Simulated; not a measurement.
# RuH2, LDA: a self-consistent calculation at fixed positions

Program: an electronic-structure code (development build), plane waves with its own PAW datasets. The system is an isolated atom, molecule or cluster in a periodic box.

## Input

Lengths are in Å, energies in eV and positions fractional. Keys for the starting density, mixing and convergence are left out.

```yaml
crystal:
  lattice:
    - [14.304327, 0.0, 0.0]
    - [0.0, 14.304327, 0.0]
    - [0.0, 0.0, 14.304327]
  atoms:
    - { symbol: Ru, position: [0.5, 0.5, 0.5], spin: 2 }
    - { symbol: H, position: [0.5, 0.416910456, 0.421142742] }
    - { symbol: H, position: [0.385963596, 0.513516679, 0.5] }
kpoints:
  mp_grid: { grid: [1, 1, 1], shift: [0.0, 0.0, 0.0] }
magnetization:
  spin_polarized: true
scf:
  occupations: { method: gaussian, width: 0.0757 }
hamiltonian:
  pseudopotentials: { kind: paw }
  xc: lda
basis:
  ecutwfc: 420
```

## Result

- Free energy: -5782.4067 eV per cell, -1927.4689 eV per atom (its zero depends on the PAW datasets)
- Energy extrapolated to zero smearing: -5782.3969 eV per cell
- Valence electrons: 18
- k-points at the start of the run: 1
- Spin: collinear
- Total spin moment of the cell: about 2.0 μB

Electrons near each atom are the smooth valence density's integral over a sphere (radii in Å: Ru 1.40, H 0.66). The spheres may overlap, only waves up to 11 Å⁻¹ are summed, and the values aren't ionic charges. The spin moments are the program's own, from other spheres that don't overlap.

| Atom | Electrons | Spin moment, μB |
|---|---|---|
| Ru 1 | 14.90 | 0.82 |
| H 2 | 0.64 | -0.02 |
| H 3 | 0.63 | -0.02 |

Long-wave Fourier components of the smooth valence density, as its integral over the cell times exp(-iG·r), in electrons:

| h k l | d, Å | Re | Im |
|---|---|---|---|
| 0 0 1 | 14.304 | -17.4 | -0.56 |
| 0 1 0 | 14.304 | -17.4 | -0.48 |
| 1 0 0 | 14.304 | -17.3 | -0.77 |
| 0 1 1 | 10.115 | 16.6 | 0.89 |
| 0 1 -1 | 10.115 | 17.1 | -0.07 |
| 1 0 1 | 10.115 | 16.8 | 1.29 |
| 1 0 -1 | 10.115 | 16.7 | 0.21 |
| 1 1 0 | 10.115 | 16.8 | 1.24 |
| 1 -1 0 | 10.115 | 16.7 | 0.26 |
| 1 1 1 | 8.259 | -16.1 | -1.62 |
| 1 1 -1 | 8.259 | -16.5 | -0.68 |
| 1 -1 1 | 8.259 | -16.4 | -0.77 |
| 1 -1 -1 | 8.259 | -15.9 | 0.15 |
| 0 0 2 | 7.152 | 15.9 | 0.91 |

This state isn't known to be the ground state.
